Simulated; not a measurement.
# AgAlS2, HSE06: a self-consistent calculation at fixed positions

Program: an electronic-structure code (development build), plane waves with its own PAW datasets. The cell matches entry 7209296 of the Crystallography Open Database, at 1.031 times its volume per atom.

## Input

Lengths are in Å, energies in eV and positions fractional. Keys for the starting density, mixing and convergence are left out.

```yaml
crystal:
  lattice:
    - [3.535638, 0.0, 0.0]
    - [-1.767819, 3.061953, 0.0]
    - [0.0, 0.0, 6.909646]
  atoms:
    - { symbol: Ag, position: [0.3333, 0.6667, 0.545] }
    - { symbol: Al, position: [0.0, 0.0, 0.0] }
    - { symbol: S, position: [0.3333, 0.6667, 0.186] }
    - { symbol: S, position: [0.6667, 0.3333, 0.814] }
kpoints:
  mp_grid: { grid: [4, 4, 2], shift: [0, 0, 0] }
magnetization:
  spin_polarized: false
scf:
  occupations: { method: fermi_dirac, width: 0.0228 }
hamiltonian:
  pseudopotentials: { kind: paw }
  xc: hse06
basis:
  ecutwfc: 420
```

## Result

The hybrid ran on the mesh above. Its free energy and density were then corrected to a 6×6×3 mesh, by adding the change that a PBE run showed between the two meshes.

- Free energy: -9939.9723 eV per cell, -2484.9931 eV per atom (its zero depends on the PAW datasets)
- Valence electrons: 34
- k-points at the start of the run: 14
- Spin: not polarised

Electrons near each atom are the smooth valence density's integral over a sphere (radii in Å: Ag 1.40, Al 1.40, S 1.32). The spheres may overlap, only waves up to 11 Å⁻¹ are summed, and the values aren't ionic charges.

| Atom | Electrons |
|---|---|
| Ag 1 | 17.95 |
| Al 2 | 2.32 |
| S 3 | 5.49 |
| S 4 | 5.50 |

Long-wave Fourier components of the smooth valence density, as the integral over the cell of the density times exp(-iG·r), in electrons:

| h k l | d, Å | Re | Im |
|---|---|---|---|
| 0 0 1 | 6.910 | -10.5 | 4.80 |
| 0 0 2 | 3.455 | 7.91 | -7.45 |
| 0 1 0 | 3.062 | -8.68 | 11.1 |
| 1 0 0 | 3.062 | -8.68 | -11.1 |
| 1 -1 0 | 3.062 | -8.70 | 11.1 |
| 0 1 1 | 2.799 | 5.98 | -11.7 |
| 0 1 -1 | 2.799 | 4.34 | -8.32 |
| 1 0 1 | 2.799 | 4.34 | 8.32 |
| 1 0 -1 | 2.799 | 5.98 | 11.7 |
| 1 -1 1 | 2.799 | 5.98 | -11.7 |
| 1 -1 -1 | 2.799 | 4.34 | -8.31 |
| 0 0 3 | 2.303 | -9.34 | 7.49 |
| 0 1 2 | 2.292 | 3.10 | 9.99 |
| 0 1 -2 | 2.292 | -9.73 | 4.65 |

This state isn't known to be the ground state.
